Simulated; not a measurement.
# NiCa2N2, a composed functional: a self-consistent calculation at fixed positions

Program: an electronic-structure code (development build), plane waves with its own PAW datasets. The cell is strained, with displaced atoms. It was generated, and needn't be a real material.

## Input

Lengths are in Å, energies in eV and positions fractional. Keys for the starting density, mixing and convergence are left out.

```yaml
crystal:
  lattice:
    - [-0.019191, 3.658819, 0.015325]
    - [3.649296, -0.019191, -0.065249]
    - [1.926428, 1.793655, -6.301081]
  atoms:
    - { symbol: Ni, position: [0.028327, 0.977087, 0.993531], spin: 2.0 }
    - { symbol: Ca, position: [0.339675, 0.357241, 0.296479] }
    - { symbol: Ca, position: [0.646673, 0.677432, 0.716422] }
    - { symbol: "N", position: [0.154181, 0.100599, 0.709641] }
    - { symbol: "N", position: [0.794606, 0.839452, 0.322481] }
kpoints:
  mp_grid: { grid: [5, 5, 3], shift: [0, 0, 0] }
magnetization:
  spin_polarized: true
scf:
  occupations: { method: gaussian, width: 0.1935 }
hamiltonian:
  pseudopotentials: { kind: paw }
  xc:
    exchange: pbe
    correlation: pbe
    exx: { coeff: 0.166, omega: 0.246 }
basis:
  ecutwfc: 420
```

## Result

- Free energy: -10243.1779 eV per cell, -2048.6356 eV per atom (its zero depends on the PAW datasets)
- Energy extrapolated to zero smearing: -10243.1775 eV per cell
- Valence electrons: 48
- k-points at the start of the run: 38
- Spin: collinear
- Total spin moment of the cell: about 2.0 μB

Electrons near each atom are the smooth valence density's integral over a sphere (radii in Å: Ni 1.38, Ca 1.40, N 1.02). The spheres may overlap, only waves up to 11 Å⁻¹ are summed, and the values aren't ionic charges. The spin moments are the program's own, from other spheres that don't overlap.

| Atom | Electrons | Spin moment, μB |
|---|---|---|
| Ni 1 | 17.83 | 1.13 |
| Ca 2 | 8.47 | 0.00 |
| Ca 3 | 8.54 | 0.01 |
| N 4 | 4.80 | 0.34 |
| N 5 | 4.65 | 0.33 |

Long-wave Fourier components of the smooth valence density, as its integral over the cell times exp(-iG·r), in electrons:

| h k l | d, Å | Re | Im |
|---|---|---|---|
| 0 0 1 | 6.273 | 9.17 | 1.14 |
| 0 1 1 | 3.536 | 9.17 | 4.27 |
| 1 0 0 | 3.520 | 10.3 | -2.33 |
| 1 0 1 | 3.505 | 11.6 | -1.69 |
| 0 1 0 | 3.470 | 12.8 | 3.84 |
| 0 0 2 | 3.136 | -1.92 | 3.13 |
| 0 1 2 | 2.799 | 15.4 | 1.27 |
| 1 0 -1 | 2.765 | 16.3 | -3.67 |
| 1 0 2 | 2.743 | 16.4 | -1.37 |
| 0 1 -1 | 2.702 | 17.0 | -1.01 |
| 1 -1 0 | 2.596 | 27.2 | -2.63 |
| 1 1 1 | 2.570 | 27.7 | 0.54 |
| 1 -1 -1 | 2.426 | 5.85 | -4.91 |
| 1 1 2 | 2.394 | 9.13 | 0.47 |

This state isn't known to be the ground state.
